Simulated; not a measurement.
# OsHf, r2SCAN: a self-consistent calculation at fixed positions

Program: an electronic-structure code (development build), plane waves with its own PAW datasets. The cell matches entry 1523505 of the Crystallography Open Database, at 0.986 times its volume per atom.

## Input

Lengths are in Å, energies in eV and positions fractional. Keys for the starting density, mixing and convergence are left out.

```yaml
crystal:
  lattice:
    - [3.22364, 0.0, 0.0]
    - [0.0, 3.22364, 0.0]
    - [0.0, 0.0, 3.22364]
  atoms:
    - { symbol: Os, position: [0.5, 0.5, 0.5] }
    - { symbol: Hf, position: [0.0, 0.0, 0.0] }
kpoints:
  mp_grid: { grid: [6, 6, 6], shift: [0.0, 0.0, 0.0] }
magnetization:
  spin_polarized: false
scf:
  occupations: { method: tetrahedron }
  lower_state_search: "off"
hamiltonian:
  pseudopotentials: { kind: paw }
  xc: r2scan
basis:
  ecutwfc: 500
```

## Result

- Free energy: -27132.1844 eV per cell, -13566.0922 eV per atom (its zero depends on the PAW datasets)
- Valence electrons: 42
- k-points at the start of the run: 20
- Spin: not polarised

Electrons near each atom are the smooth valence density's integral over a sphere (radii in Å: Os 1.40, Hf 1.40). The spheres may overlap, only waves up to 11 Å⁻¹ are summed, and the values aren't ionic charges.

| Atom | Electrons |
|---|---|
| Os 1 | 15.01 |
| Hf 2 | 24.25 |

Long-wave Fourier components of the smooth valence density, as its integral over the cell times exp(-iG·r), in electrons:

| h k l | d, Å | Re | Im |
|---|---|---|---|
| 0 0 1 | 3.224 | 8.43 | 0.00 |
| 0 1 0 | 3.224 | 8.43 | 0.00 |
| 1 0 0 | 3.224 | 8.43 | 0.00 |
| 0 1 1 | 2.280 | 20.3 | 0.00 |
| 0 1 -1 | 2.280 | 20.3 | 0.00 |
| 1 0 1 | 2.280 | 20.3 | 0.00 |
| 1 0 -1 | 2.280 | 20.3 | 0.00 |
| 1 1 0 | 2.280 | 20.3 | 0.00 |
| 1 -1 0 | 2.280 | 20.3 | 0.00 |
| 1 1 1 | 1.861 | 6.76 | 0.00 |
| 1 1 -1 | 1.861 | 6.76 | 0.00 |
| 1 -1 1 | 1.861 | 6.76 | 0.00 |
| 1 -1 -1 | 1.861 | 6.76 | 0.00 |
| 0 0 2 | 1.612 | 12.0 | 0.00 |

This state isn't known to be the ground state.
